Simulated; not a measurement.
# AgSb2F12, PBE: a self-consistent calculation at fixed positions

Program: an electronic-structure code (development build), plane waves with its own PAW datasets. The cell matches entry 4027805 of the Crystallography Open Database, at 1.035 times its volume per atom.

## Input

Lengths are in Å, energies in eV and positions fractional. Keys for the starting density, mixing and convergence are left out.

```yaml
crystal:
  lattice:
    - [5.284601, 0.0, 0.0]
    - [2.311861, 5.024033, 0.0]
    - [0.151892, 2.331537, 8.567974]
  atoms:
    - { symbol: Ag, position: [0.5, 0.5, 0.5] }
    - { symbol: Sb, position: [0.73221, 0.01298, 0.234] }
    - { symbol: Sb, position: [0.26779, 0.98702, 0.766] }
    - { symbol: F, position: [0.3479, 0.2279, 0.2258] }
    - { symbol: F, position: [0.6521, 0.7721, 0.7742] }
    - { symbol: F, position: [0.7739, 0.2253, 0.3719] }
    - { symbol: F, position: [0.2261, 0.7747, 0.6281] }
    - { symbol: F, position: [0.6906, 0.773, 0.1338] }
    - { symbol: F, position: [0.3094, 0.227, 0.8662] }
    - { symbol: F, position: [0.7935, 0.2401, 0.0606] }
    - { symbol: F, position: [0.2065, 0.7599, 0.9394] }
    - { symbol: F, position: [0.6922, 0.7728, 0.431] }
    - { symbol: F, position: [0.3078, 0.2272, 0.569] }
    - { symbol: F, position: [0.1209, 0.792, 0.2899] }
    - { symbol: F, position: [0.8791, 0.208, 0.7101] }
kpoints:
  mp_grid: { grid: [4, 4, 2], shift: [0.0, 0.5, 0.5] }
magnetization:
  spin_polarized: false
scf:
  occupations: { method: fermi_dirac }
  lower_state_search: "off"
hamiltonian:
  pseudopotentials: { kind: paw }
  xc: pbe
basis:
  ecutwfc: 420
```

## Result

- Free energy: -30256.4647 eV per cell, -2017.0976 eV per atom (its zero depends on the PAW datasets)
- Energy extrapolated to zero smearing: -30256.3947 eV per cell
- Valence electrons: 133
- k-points at the start of the run: 16
- Spin: not polarised

Electrons near each atom are the smooth valence density's integral over a sphere (radii in Å: Ag 1.40, Sb 1.40, F 0.96). The spheres may overlap, only waves up to 11 Å⁻¹ are summed, and the values aren't ionic charges.

| Atom | Electrons |
|---|---|
| Ag 1 | 17.82 |
| Sb 2 | 14.32 |
| Sb 3 | 14.32 |
| F 4 | 6.73 |
| F 5 | 6.73 |
| F 6 | 6.72 |
| F 7 | 6.72 |
| F 8 | 6.73 |
| F 9 | 6.73 |
| F 10 | 6.73 |
| F 11 | 6.73 |
| F 12 | 6.72 |
| F 13 | 6.72 |
| F 14 | 6.73 |
| F 15 | 6.73 |

Long-wave Fourier components of the smooth valence density, as the integral over the cell of the density times exp(-iG·r), in electrons:

| h k l | d, Å | Re | Im |
|---|---|---|---|
| 0 0 1 | 8.568 | -16.2 | 0.00 |
| 0 1 0 | 4.848 | 18.5 | 0.00 |
| 0 1 1 | 4.793 | 14.8 | 0.00 |
| 1 0 0 | 4.778 | -20.1 | 0.00 |
| 1 1 0 | 4.495 | 14.5 | 0.00 |
| 1 0 -1 | 4.357 | -15.5 | 0.00 |
| 0 0 2 | 4.284 | -13.6 | 0.00 |
| 1 1 1 | 4.256 | 15.3 | 0.00 |
| 1 0 1 | 4.011 | 42.7 | 0.00 |
| 0 1 -1 | 3.812 | 16.1 | 0.00 |
| 1 1 -1 | 3.753 | -40.4 | 0.00 |
| 0 1 2 | 3.733 | -39.7 | 0.00 |
| 1 1 2 | 3.367 | 16.9 | 0.00 |
| 1 0 -2 | 3.356 | -15.8 | 0.00 |

This state isn't known to be the ground state.
